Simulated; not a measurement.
# Au2I6Rb2, r2SCAN: a self-consistent calculation at fixed positions

Program: an electronic-structure code (development build), plane waves with its own PAW datasets. The cell is a known structure type with other elements put in, at an estimated volume. It was generated, and needn't be a real material.

## Input

Lengths are in Å, energies in eV and positions fractional. Keys for the starting density, mixing and convergence are left out.

```yaml
crystal:
  lattice:
    - [0.0, 8.264291, 0.0]
    - [8.264291, 0.0, 0.0]
    - [4.132145, 4.132145, -6.031615]
  atoms:
    - { symbol: Au, position: [0.0, 0.0, 0.0] }
    - { symbol: Au, position: [0.5, 0.5, 0.0] }
    - { symbol: I, position: [0.2258, 0.2258, 0.0] }
    - { symbol: I, position: [0.2258, 0.7742, 0.0] }
    - { symbol: I, position: [0.7742, 0.7742, 0.0] }
    - { symbol: I, position: [0.7742, 0.2258, 0.0] }
    - { symbol: I, position: [0.7139, 0.7139, 0.5722] }
    - { symbol: I, position: [0.2861, 0.2861, 0.4278] }
    - { symbol: Rb, position: [0.75, 0.25, 0.5] }
    - { symbol: Rb, position: [0.25, 0.75, 0.5] }
kpoints:
  mp_grid: { grid: [3, 3, 3], shift: [0.0, 0.0, 0.0] }
magnetization:
  spin_polarized: false
scf:
  occupations: { method: fermi_dirac }
  lower_state_search: "off"
hamiltonian:
  pseudopotentials: { kind: paw }
  xc: r2scan
basis:
  ecutwfc: 500
```

## Result

- Free energy: -78058.8750 eV per cell, -7805.8875 eV per atom (its zero depends on the PAW datasets)
- Energy extrapolated to zero smearing: -78058.8734 eV per cell
- Valence electrons: 158
- k-points at the start of the run: 6
- Spin: not polarised

Electrons near each atom are the smooth valence density's integral over a sphere (radii in Å: Au 1.40, I 1.40, Rb 1.40). The spheres may overlap, only waves up to 11 Å⁻¹ are summed, and the values aren't ionic charges.

| Atom | Electrons |
|---|---|
| Au 1 | 17.92 |
| Au 2 | 17.85 |
| I 3 | 15.10 |
| I 4 | 15.10 |
| I 5 | 15.10 |
| I 6 | 15.10 |
| I 7 | 15.14 |
| I 8 | 15.14 |
| Rb 9 | 7.42 |
| Rb 10 | 7.42 |

Long-wave Fourier components of the smooth valence density, as the integral over the cell of the density times exp(-iG·r), in electrons:

| h k l | d, Å | Re | Im |
|---|---|---|---|
| 0 1 1 | 6.818 | 2.31 | 0.00 |
| 1 0 1 | 6.818 | 2.31 | 0.00 |
| 0 1 0 | 6.818 | 2.31 | 0.00 |
| 1 0 0 | 6.818 | 2.31 | 0.00 |
| 0 0 1 | 6.032 | 51.5 | 0.00 |
| 1 1 1 | 5.844 | 49.6 | 0.00 |
| 1 -1 0 | 5.844 | 49.6 | 0.00 |
| 1 1 2 | 4.197 | 18.7 | 0.00 |
| 1 1 0 | 4.197 | 18.7 | 0.00 |
| 1 -1 1 | 4.197 | 18.7 | 0.00 |
| 1 -1 -1 | 4.197 | 18.7 | 0.00 |
| 0 2 1 | 4.132 | 17.3 | 0.00 |
| 2 0 1 | 4.132 | 17.3 | 0.00 |
| 0 1 2 | 3.616 | 21.7 | 0.00 |

This state isn't known to be the ground state.
